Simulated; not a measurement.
# BaSnCu2Se4, PBE +U: a self-consistent calculation at fixed positions

Program: an electronic-structure code (development build), plane waves with its own PAW datasets. The cell is a known structure type with other elements put in, at an estimated volume. It was generated, and needn't be a real material.

## Input

Lengths are in Å, energies in eV and positions fractional. Keys for the starting density, mixing and convergence are left out.

```yaml
crystal:
  lattice:
    - [-3.507656, 3.696956, 4.110111]
    - [3.507656, -3.696956, 4.110111]
    - [3.507656, 3.696956, -4.110111]
  atoms:
    - { symbol: Ba, position: [0.0, 0.0, 0.0] }
    - { symbol: Sn, position: [0.5, 0.5, 0.0] }
    - { symbol: Cu, position: [0.69269, 0.19269, 0.5], spin: 1.0 }
    - { symbol: Cu, position: [0.30731, 0.80731, 0.5], spin: 1.0 }
    - { symbol: Se, position: [0.52386, 0.53313, 0.40103] }
    - { symbol: Se, position: [0.1321, 0.12283, 0.59897] }
    - { symbol: Se, position: [0.47614, 0.87717, 0.00927] }
    - { symbol: Se, position: [0.8679, 0.46687, 0.99073] }
kpoints:
  mp_grid: { grid: [4, 4, 4], shift: [0.0, 0.0, 0.0] }
magnetization:
  spin_polarized: true
scf:
  occupations: { method: fermi_dirac }
hamiltonian:
  pseudopotentials: { kind: paw }
  xc: pbe
  hubbard:
    sites: [{ species: Cu, l: d, u_eff: 4.2 }]
    projectors: all-electron-ortho-atomic
basis:
  ecutwfc: 420
```

## Result

- Free energy: -47105.0323 eV per cell, -5888.1290 eV per atom (its zero depends on the PAW datasets)
- Energy extrapolated to zero smearing: -47105.0312 eV per cell
- Valence electrons: 126
- k-points at the start of the run: 18
- Spin: collinear, with every site's spin moment under 0.01 μB

Electrons near each atom are the smooth valence density's integral over a sphere (radii in Å: Ba 1.40, Sn 1.40, Cu 1.40, Se 1.40). The spheres may overlap, only waves up to 11 Å⁻¹ are summed, and the values aren't ionic charges.

| Atom | Electrons |
|---|---|
| Ba 1 | 7.30 |
| Sn 2 | 12.43 |
| Cu 3 | 18.23 |
| Cu 4 | 18.23 |
| Se 5 | 15.07 |
| Se 6 | 15.07 |
| Se 7 | 15.07 |
| Se 8 | 15.07 |

Long-wave Fourier components of the smooth valence density, as the integral over the cell of the density times exp(-iG·r), in electrons:

| h k l | d, Å | Re | Im |
|---|---|---|---|
| 0 1 -1 | 5.497 | -25.7 | 0.00 |
| 1 0 0 | 5.497 | -25.7 | 0.00 |
| 0 1 0 | 5.336 | 0.27 | 0.00 |
| 1 0 -1 | 5.336 | 0.27 | 0.00 |
| 0 0 1 | 5.089 | -11.6 | 0.00 |
| 1 -1 0 | 5.089 | -11.6 | 0.00 |
| 1 1 -1 | 4.110 | -37.7 | 0.00 |
| 1 -1 1 | 3.697 | 7.60 | 0.00 |
| 1 -1 -1 | 3.508 | 4.09 | 0.00 |
| 0 2 -1 | 3.197 | 32.5 | 34.2 |
| 1 1 0 | 3.197 | 32.5 | -34.2 |
| 1 1 -2 | 3.197 | 32.5 | -34.2 |
| 2 0 -1 | 3.197 | 32.5 | 34.2 |
| 0 1 -2 | 3.039 | 10.1 | 23.6 |

This state isn't known to be the ground state.
